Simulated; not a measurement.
# Lu2Ga2Au2, HSE06: a self-consistent calculation at fixed positions

Program: an electronic-structure code (development build), plane waves with its own PAW datasets. The cell is a known structure type with other elements put in, then strained and with its atoms displaced. It was generated, and needn't be a real material.

## Input

Lengths are in Å, energies in eV and positions fractional. Keys for the starting density, mixing and convergence are left out.

```yaml
crystal:
  lattice:
    - [2.192974, 3.739912, 0.006957]
    - [-2.146807, 3.713257, 0.004958]
    - [0.003349, 0.011529, 7.250696]
  atoms:
    - { symbol: Lu, position: [0.010539, 0.004443, 0.004678] }
    - { symbol: Lu, position: [0.99733, 0.998288, 0.500394] }
    - { symbol: Ga, position: [0.352883, 0.323714, 0.294208] }
    - { symbol: Ga, position: [0.336631, 0.327149, 0.71382] }
    - { symbol: Au, position: [0.666613, 0.672432, 0.224601] }
    - { symbol: Au, position: [0.669342, 0.665037, 0.784479] }
kpoints:
  mp_grid: { grid: [3, 3, 2], shift: [0, 0, 0] }
magnetization:
  spin_polarized: false
scf:
  occupations: { method: fermi_dirac }
hamiltonian:
  pseudopotentials: { kind: paw }
  xc: hse06
basis:
  ecutwfc: 420
```

## Result

The hybrid ran on the mesh above. Its free energy and density were then corrected to a 5×5×3 mesh, by adding the change that a PBE run showed between the two meshes.

- Free energy: -63340.3284 eV per cell, -10556.7214 eV per atom (its zero depends on the PAW datasets)
- Valence electrons: 114
- k-points at the start of the run: 10
- Spin: not polarised

Electrons near each atom are the smooth valence density's integral over a sphere (radii in Å: Lu 1.40, Ga 1.40, Au 1.40). The spheres may overlap, only waves up to 11 Å⁻¹ are summed, and the values aren't ionic charges.

| Atom | Electrons |
|---|---|
| Lu 1 | 22.81 |
| Lu 2 | 22.81 |
| Ga 3 | 12.37 |
| Ga 4 | 12.34 |
| Au 5 | 18.12 |
| Au 6 | 18.11 |

Long-wave Fourier components of the smooth valence density, as its integral over the cell times exp(-iG·r), in electrons:

| h k l | d, Å | Re | Im |
|---|---|---|---|
| 0 0 1 | 7.251 | 0.44 | -0.65 |
| 1 0 0 | 3.770 | 13.3 | 6.37 |
| 0 1 0 | 3.730 | 15.6 | 5.70 |
| 1 1 0 | 3.726 | 14.2 | -7.10 |
| 0 0 2 | 3.625 | -4.91 | 1.13 |
| 1 0 1 | 3.348 | 0.95 | 7.16 |
| 1 0 -1 | 3.342 | -0.27 | 6.17 |
| 1 1 1 | 3.319 | 0.05 | -11.3 |
| 0 1 1 | 3.318 | 0.26 | 6.58 |
| 0 1 -1 | 3.316 | -0.55 | 8.91 |
| 1 1 -1 | 3.310 | -0.51 | -9.68 |
| 1 0 2 | 2.616 | 48.2 | -7.32 |
| 1 0 -2 | 2.610 | 49.4 | -2.84 |
| 1 1 2 | 2.603 | 48.0 | 0.72 |

This state isn't known to be the ground state.
